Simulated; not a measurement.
# Hf10Ga6, PBE: a self-consistent calculation at fixed positions

Program: an electronic-structure code (development build), plane waves with its own PAW datasets. The cell is strained, with displaced atoms. It was generated, and needn't be a real material.

## Input

Lengths are in Å, energies in eV and positions fractional. Keys for the starting density, mixing and convergence are left out.

```yaml
crystal:
  lattice:
    - [4.073741, 6.922759, 0.000772]
    - [-4.103154, 6.939741, 0.044676]
    - [-0.031304, 0.018709, 5.662223]
  atoms:
    - { symbol: Hf, position: [0.338704, 0.311739, 0.962148] }
    - { symbol: Hf, position: [0.646286, 0.671726, 0.456235] }
    - { symbol: Hf, position: [0.665211, 0.666245, 0.977623] }
    - { symbol: Hf, position: [0.34887, 0.329186, 0.478551] }
    - { symbol: Ga, position: [0.614417, 0.435626, 0.213346] }
    - { symbol: Ga, position: [0.595142, 0.021306, 0.75397] }
    - { symbol: Ga, position: [0.012144, 0.588482, 0.245192] }
    - { symbol: Ga, position: [0.372516, 0.639881, 0.75967] }
    - { symbol: Ga, position: [0.396939, 0.002301, 0.253609] }
    - { symbol: Ga, position: [0.984387, 0.399433, 0.745707] }
    - { symbol: Hf, position: [0.245861, 0.746778, 0.300504] }
    - { symbol: Hf, position: [0.224248, 0.00672, 0.717692] }
    - { symbol: Hf, position: [0.033333, 0.253872, 0.22028] }
    - { symbol: Hf, position: [0.763488, 0.282984, 0.732861] }
    - { symbol: Hf, position: [0.757379, 0.99918, 0.204028] }
    - { symbol: Hf, position: [0.022215, 0.72904, 0.757342] }
kpoints:
  mp_grid: { grid: [3, 3, 3], shift: [0.0, 0.5, 0.5] }
magnetization:
  spin_polarized: false
scf:
  occupations: { method: fermi_dirac }
  lower_state_search: "off"
hamiltonian:
  pseudopotentials: { kind: paw }
  xc: pbe
basis:
  ecutwfc: 420
```

## Result

- Free energy: -179914.9650 eV per cell, -11244.6853 eV per atom (its zero depends on the PAW datasets)
- Energy extrapolated to zero smearing: -179914.7303 eV per cell
- Valence electrons: 338
- k-points at the start of the run: 14
- Spin: not polarised

Electrons near each atom are the smooth valence density's integral over a sphere (radii in Å: Hf 1.40, Ga 1.40). The spheres may overlap, only waves up to 11 Å⁻¹ are summed, and the values aren't ionic charges.

| Atom | Electrons |
|---|---|
| Hf 1 | 24.14 |
| Hf 2 | 24.20 |
| Hf 3 | 24.20 |
| Hf 4 | 24.06 |
| Ga 5 | 12.49 |
| Ga 6 | 12.33 |
| Ga 7 | 12.38 |
| Ga 8 | 12.50 |
| Ga 9 | 12.43 |
| Ga 10 | 12.58 |
| Hf 11 | 23.90 |
| Hf 12 | 23.89 |
| Hf 13 | 23.95 |
| Hf 14 | 23.94 |
| Hf 15 | 23.73 |
| Hf 16 | 23.87 |

Long-wave Fourier components of the smooth valence density, as its integral over the cell times exp(-iG·r), in electrons:

| h k l | d, Å | Re | Im |
|---|---|---|---|
| 0 1 0 | 7.055 | -19.9 | 0.02 |
| 1 0 0 | 7.030 | -11.6 | -9.19 |
| 1 1 0 | 6.931 | -14.7 | -11.4 |
| 0 0 1 | 5.662 | 1.23 | 1.47 |
| 0 1 1 | 4.444 | 6.27 | -9.67 |
| 1 0 -1 | 4.423 | 2.34 | 11.2 |
| 1 1 1 | 4.399 | -11.9 | 13.8 |
| 1 0 1 | 4.397 | 7.15 | 21.8 |
| 0 1 -1 | 4.389 | -4.75 | -5.87 |
| 1 1 -1 | 4.371 | -11.5 | -2.34 |
| 1 -1 0 | 4.088 | 11.4 | -4.76 |
| 1 2 0 | 4.030 | 6.60 | 20.9 |
| 2 1 0 | 4.016 | 21.5 | 0.46 |
| 0 2 0 | 3.528 | -48.5 | -6.65 |

This state isn't known to be the ground state.
